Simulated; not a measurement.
# Ba2CaTeO6, r2SCAN: a self-consistent calculation at fixed positions

Program: an electronic-structure code (development build), plane waves with its own PAW datasets. The cell is strained, with displaced atoms. It was generated, and needn't be a real material.

## Input

Lengths are in Å, energies in eV and positions fractional. Keys for the starting density, mixing and convergence are left out.

```yaml
crystal:
  lattice:
    - [0.026335, 4.288501, 4.274194]
    - [4.264243, 0.043745, 4.256784]
    - [4.209062, 4.21591, 0.098927]
  atoms:
    - { symbol: Ba, position: [0.236001, 0.246073, 0.272998] }
    - { symbol: Ba, position: [0.745906, 0.78303, 0.742724] }
    - { symbol: Ca, position: [0.013228, 0.994068, 0.035906] }
    - { symbol: Te, position: [0.511265, 0.498329, 0.479923] }
    - { symbol: O, position: [0.738688, 0.305453, 0.239297] }
    - { symbol: O, position: [0.274604, 0.757566, 0.262029] }
    - { symbol: O, position: [0.284117, 0.736123, 0.707714] }
    - { symbol: O, position: [0.761374, 0.269246, 0.676282] }
    - { symbol: O, position: [0.321111, 0.268488, 0.709189] }
    - { symbol: O, position: [0.68317, 0.714285, 0.322994] }
kpoints:
  mp_grid: { grid: [4, 4, 4], shift: [0.0, 0.5, 0.5] }
magnetization:
  spin_polarized: false
scf:
  occupations: { method: fermi_dirac, width: 0.1399 }
  lower_state_search: "off"
hamiltonian:
  pseudopotentials: { kind: paw }
  xc: r2scan
basis:
  ecutwfc: 500
```

## Result

- Free energy: -24164.5224 eV per cell, -2416.4522 eV per atom (its zero depends on the PAW datasets)
- Energy extrapolated to zero smearing: -24164.5224 eV per cell
- Valence electrons: 82
- k-points at the start of the run: 32
- Spin: not polarised

Electrons near each atom are the smooth valence density's integral over a sphere (radii in Å: Ba 1.40, Ca 1.40, Te 1.40, O 0.95). The spheres may overlap, only waves up to 11 Å⁻¹ are summed, and the values aren't ionic charges.

| Atom | Electrons |
|---|---|
| Ba 1 | 7.36 |
| Ba 2 | 7.35 |
| Ca 3 | 8.68 |
| Te 4 | 16.55 |
| O 5 | 5.87 |
| O 6 | 5.82 |
| O 7 | 5.74 |
| O 8 | 5.80 |
| O 9 | 5.88 |
| O 10 | 6.02 |

Long-wave Fourier components of the smooth valence density, as its integral over the cell times exp(-iG·r), in electrons:

| h k l | d, Å | Re | Im |
|---|---|---|---|
| 1 1 1 | 4.941 | -13.3 | -2.41 |
| 1 0 0 | 4.900 | -11.0 | 0.49 |
| 0 1 0 | 4.874 | -7.90 | 0.30 |
| 0 0 1 | 4.789 | -13.7 | -3.42 |
| 1 0 1 | 4.229 | 18.2 | -2.64 |
| 0 1 1 | 4.223 | 18.0 | 2.08 |
| 1 1 0 | 4.214 | 19.8 | -5.25 |
| 2 1 1 | 3.027 | 14.6 | -1.67 |
| 1 2 1 | 3.012 | 13.3 | -1.14 |
| 1 -1 0 | 2.999 | 12.5 | -1.26 |
| 1 1 2 | 2.977 | 13.0 | -5.94 |
| 1 0 -1 | 2.954 | 14.4 | -1.45 |
| 0 1 -1 | 2.945 | 13.2 | -1.32 |
| 2 2 1 | 2.574 | -0.29 | -0.98 |

This state isn't known to be the ground state.
